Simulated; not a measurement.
# Ni3Lu, a composed functional: a self-consistent calculation at fixed positions

Program: an electronic-structure code (development build), plane waves with its own PAW datasets. The cell is a known structure type with other elements put in, at an estimated volume. It was generated, and needn't be a real material.

## Input

Lengths are in Å, energies in eV and positions fractional. Keys for the starting density, mixing and convergence are left out.

```yaml
crystal:
  lattice:
    - [3.722511, 0.0, 0.0]
    - [0.0, 3.722511, 0.0]
    - [0.0, 0.0, 3.722511]
  atoms:
    - { symbol: Ni, position: [0.0, 0.5, 0.5] }
    - { symbol: Ni, position: [0.5, 0.0, 0.5] }
    - { symbol: Ni, position: [0.5, 0.5, 0.0] }
    - { symbol: Lu, position: [0.0, 0.0, 0.0] }
kpoints:
  mp_grid: { grid: [5, 5, 5], shift: [0.0, 0.0, 0.0] }
magnetization:
  spin_polarized: false
scf:
  occupations: { method: fermi_dirac, width: 0.1104 }
  lower_state_search: "off"
hamiltonian:
  pseudopotentials: { kind: paw }
  xc: { exchange: { pbe: 0.14, slater: 0.86 }, correlation: vwn5 }
basis:
  ecutwfc: 420
```

## Result

- Free energy: -31902.0589 eV per cell, -7975.5147 eV per atom (its zero depends on the PAW datasets)
- Energy extrapolated to zero smearing: -31901.9999 eV per cell
- Valence electrons: 79
- k-points at the start of the run: 10
- Spin: not polarised

Electrons near each atom are the smooth valence density's integral over a sphere (radii in Å: Ni 1.38, Lu 1.40). The spheres may overlap, only waves up to 11 Å⁻¹ are summed, and the values aren't ionic charges.

| Atom | Electrons |
|---|---|
| Ni 1 | 17.85 |
| Ni 2 | 17.85 |
| Ni 3 | 17.85 |
| Lu 4 | 23.41 |

Long-wave Fourier components of the smooth valence density, as its integral over the cell times exp(-iG·r), in electrons:

| h k l | d, Å | Re | Im |
|---|---|---|---|
| 0 0 1 | 3.723 | 4.37 | 0.00 |
| 0 1 0 | 3.723 | 4.37 | 0.00 |
| 1 0 0 | 3.723 | 4.37 | 0.00 |
| 0 1 1 | 2.632 | 3.14 | 0.00 |
| 0 1 -1 | 2.632 | 3.14 | 0.00 |
| 1 0 1 | 2.632 | 3.14 | 0.00 |
| 1 0 -1 | 2.632 | 3.14 | 0.00 |
| 1 1 0 | 2.632 | 3.14 | 0.00 |
| 1 -1 0 | 2.632 | 3.14 | 0.00 |
| 1 1 1 | 2.149 | 46.7 | 0.00 |
| 1 1 -1 | 2.149 | 46.7 | 0.00 |
| 1 -1 1 | 2.149 | 46.7 | 0.00 |
| 1 -1 -1 | 2.149 | 46.7 | 0.00 |
| 0 0 2 | 1.861 | 41.0 | 0.00 |

This state isn't known to be the ground state.
